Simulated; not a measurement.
# Mg2Ge2Ba, r2SCAN: a self-consistent calculation at fixed positions

Program: an electronic-structure code (development build), plane waves with its own PAW datasets. The cell matches entry 7222655 of the Crystallography Open Database, at 0.990 times its volume per atom.

## Input

Lengths are in Å, energies in eV and positions fractional. Keys for the starting density, mixing and convergence are left out.

```yaml
crystal:
  lattice:
    - [0.0, 4.653765, 0.0]
    - [4.653765, 0.0, 0.0]
    - [2.326882, 2.326882, -5.645306]
  atoms:
    - { symbol: Mg, position: [0.75, 0.25, 0.5] }
    - { symbol: Mg, position: [0.25, 0.75, 0.5] }
    - { symbol: Ge, position: [0.386, 0.386, 0.228] }
    - { symbol: Ge, position: [0.614, 0.614, 0.772] }
    - { symbol: Ba, position: [0.0, 0.0, 0.0] }
kpoints:
  mp_grid: { grid: [4, 4, 3], shift: [0.0, 0.0, 0.0] }
magnetization:
  spin_polarized: false
scf:
  occupations: { method: fermi_dirac }
  lower_state_search: "off"
hamiltonian:
  pseudopotentials: { kind: paw }
  xc: r2scan
basis:
  ecutwfc: 500
```

## Result

- Free energy: -18425.8553 eV per cell, -3685.1711 eV per atom (its zero depends on the PAW datasets)
- Energy extrapolated to zero smearing: -18425.8307 eV per cell
- Valence electrons: 58
- k-points at the start of the run: 17
- Spin: not polarised

Electrons near each atom are the smooth valence density's integral over a sphere (radii in Å: Mg 1.40, Ge 1.40, Ba 1.40). The spheres may overlap, only waves up to 11 Å⁻¹ are summed, and the values aren't ionic charges.

| Atom | Electrons |
|---|---|
| Mg 1 | 8.96 |
| Mg 2 | 8.96 |
| Ge 3 | 13.01 |
| Ge 4 | 13.01 |
| Ba 5 | 7.35 |

Long-wave Fourier components of the smooth valence density, as its integral over the cell times exp(-iG·r), in electrons:

| h k l | d, Å | Re | Im |
|---|---|---|---|
| 0 0 1 | 5.645 | -7.10 | 0.00 |
| 0 1 0 | 4.303 | -11.8 | 0.00 |
| 0 1 1 | 4.303 | -11.8 | 0.00 |
| 1 0 0 | 4.303 | -11.8 | 0.00 |
| 1 0 1 | 4.303 | -11.8 | 0.00 |
| 1 1 1 | 3.291 | 9.58 | 0.00 |
| 1 -1 0 | 3.291 | 9.59 | 0.00 |
| 0 1 2 | 2.926 | 13.9 | 0.00 |
| 0 1 -1 | 2.926 | 13.9 | 0.00 |
| 1 0 2 | 2.926 | 13.9 | 0.00 |
| 1 0 -1 | 2.926 | 13.9 | 0.00 |
| 1 1 0 | 2.843 | 19.4 | 0.00 |
| 1 1 2 | 2.843 | 19.5 | 0.00 |
| 1 -1 1 | 2.843 | 19.4 | 0.00 |

This state isn't known to be the ground state.
